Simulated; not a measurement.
# TbSb, PBE: a self-consistent calculation at fixed positions

Program: an electronic-structure code (development build), plane waves with its own PAW datasets. The cell is a known structure type with other elements put in, then strained and with its atoms displaced. It was generated, and needn't be a real material.

## Input

Lengths are in Å, energies in eV and positions fractional. Keys for the starting density, mixing and convergence are left out.

```yaml
crystal:
  lattice:
    - [-0.021429, 3.05494, 3.129987]
    - [3.078931, 0.023861, 3.084697]
    - [3.102727, 3.033446, 6.5e-05]
  atoms:
    - { symbol: Tb, position: [0.004971, 0.993351, 0.986799] }
    - { symbol: Sb, position: [0.494552, 0.499249, 0.504954] }
kpoints:
  mp_grid: { grid: [5, 5, 5], shift: [0.5, 0.0, 0.0] }
magnetization:
  spin_polarized: false
scf:
  occupations: { method: fermi_dirac }
  lower_state_search: "off"
hamiltonian:
  pseudopotentials: { kind: paw }
  xc: pbe
basis:
  ecutwfc: 420
```

## Result

- Free energy: -16425.2205 eV per cell, -8212.6102 eV per atom (its zero depends on the PAW datasets)
- Energy extrapolated to zero smearing: -16424.8042 eV per cell
- Valence electrons: 34
- k-points at the start of the run: 63
- Spin: not polarised

Electrons near each atom are the smooth valence density's integral over a sphere (radii in Å: Tb 1.40, Sb 1.40). The spheres may overlap, only waves up to 11 Å⁻¹ are summed, and the values aren't ionic charges.

| Atom | Electrons |
|---|---|
| Tb 1 | 16.86 |
| Sb 2 | 13.30 |

Long-wave Fourier components of the smooth valence density, as its integral over the cell times exp(-iG·r), in electrons:

| h k l | d, Å | Re | Im |
|---|---|---|---|
| 1 0 0 | 3.590 | 2.89 | -0.76 |
| 1 1 1 | 3.558 | 2.83 | 1.14 |
| 0 0 1 | 3.556 | 2.84 | 1.41 |
| 0 1 0 | 3.521 | 2.86 | 0.50 |
| 1 1 0 | 3.107 | 21.1 | 0.48 |
| 0 1 1 | 3.101 | 20.9 | 1.23 |
| 1 0 1 | 3.032 | 20.6 | 0.63 |
| 1 0 -1 | 2.211 | 15.2 | -0.57 |
| 2 1 1 | 2.186 | 15.1 | 0.81 |
| 1 2 1 | 2.179 | 15.0 | 1.24 |
| 1 1 2 | 2.169 | 14.8 | 1.36 |
| 1 -1 0 | 2.167 | 14.9 | -0.44 |
| 0 1 -1 | 2.154 | 14.8 | -0.12 |
| 2 1 0 | 1.884 | 1.77 | -0.55 |

This state isn't known to be the ground state.
